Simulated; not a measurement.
# SmH2Yb6Cd2, LDA: a self-consistent calculation at fixed positions

Program: an electronic-structure code (development build), plane waves with its own PAW datasets. The cell is a stack of two films. It was generated, and needn't be a real material.

## Input

Lengths are in Å, energies in eV and positions fractional. Keys for the starting density, mixing and convergence are left out.

```yaml
crystal:
  lattice:
    - [4.687164, 0.080897, -0.006465]
    - [-2.273523, 3.99443, -0.054887]
    - [-0.020626, -0.214101, 14.948526]
  atoms:
    - { symbol: Sm, position: [0.765463, 0.129378, 0.128265] }
    - { symbol: H, position: [0.757401, 0.127642, 0.018811] }
    - { symbol: H, position: [0.422662, 0.450858, 0.092498] }
    - { symbol: Yb, position: [0.804687, 0.090278, 0.304883] }
    - { symbol: Yb, position: [0.140485, 0.763933, 0.717594] }
    - { symbol: Yb, position: [0.48092, 0.440854, 0.511968] }
    - { symbol: Yb, position: [0.81005, 0.093057, 0.924283] }
    - { symbol: Cd, position: [0.472608, 0.426044, 0.202633] }
    - { symbol: Cd, position: [0.81855, 0.109466, 0.614708] }
    - { symbol: Yb, position: [0.145979, 0.757229, 0.407392] }
    - { symbol: Yb, position: [0.47733, 0.423848, 0.821692] }
kpoints:
  mp_grid: { grid: [5, 5, 2], shift: [0.0, 0.0, 0.0] }
magnetization:
  spin_polarized: false
scf:
  occupations: { method: fermi_dirac, width: 0.016 }
  lower_state_search: "off"
hamiltonian:
  pseudopotentials: { kind: paw }
  xc: lda
basis:
  ecutwfc: 420
```

## Result

- Free energy: -105667.7745 eV per cell, -9606.1613 eV per atom (its zero depends on the PAW datasets)
- Energy extrapolated to zero smearing: -105667.7429 eV per cell
- Valence electrons: 202
- k-points at the start of the run: 26
- Spin: not polarised

Electrons near each atom are the smooth valence density's integral over a sphere (radii in Å: Sm 1.40, H 0.66, Yb 1.40, Cd 1.40). The spheres may overlap, only waves up to 11 Å⁻¹ are summed, and the values aren't ionic charges.

| Atom | Electrons |
|---|---|
| Sm 1 | 14.17 |
| H 2 | 1.05 |
| H 3 | 0.62 |
| Yb 4 | 22.28 |
| Yb 5 | 22.10 |
| Yb 6 | 22.09 |
| Yb 7 | 22.49 |
| Cd 8 | 19.13 |
| Cd 9 | 18.83 |
| Yb 10 | 22.19 |
| Yb 11 | 22.20 |

Long-wave Fourier components of the smooth valence density, as its integral over the cell times exp(-iG·r), in electrons:

| h k l | d, Å | Re | Im |
|---|---|---|---|
| 0 0 1 | 14.944 | -21.1 | 4.02 |
| 0 0 2 | 7.472 | -20.0 | 13.8 |
| 0 0 3 | 4.981 | -16.4 | 9.60 |
| 1 0 0 | 4.113 | -9.26 | 24.3 |
| 0 1 0 | 4.032 | 5.44 | -24.5 |
| 1 -1 0 | 3.991 | 4.07 | 20.4 |
| 1 0 -1 | 3.982 | -19.8 | 19.5 |
| 1 0 1 | 3.949 | 6.36 | 25.8 |
| 0 1 -1 | 3.921 | 20.2 | -16.4 |
| 1 -1 1 | 3.868 | 17.3 | 20.4 |
| 0 1 1 | 3.865 | -0.86 | -29.4 |
| 1 -1 -1 | 3.844 | -7.89 | 16.3 |
| 0 0 4 | 3.736 | -8.23 | 13.0 |
| 1 0 -2 | 3.628 | -7.84 | 2.13 |

This state isn't known to be the ground state.
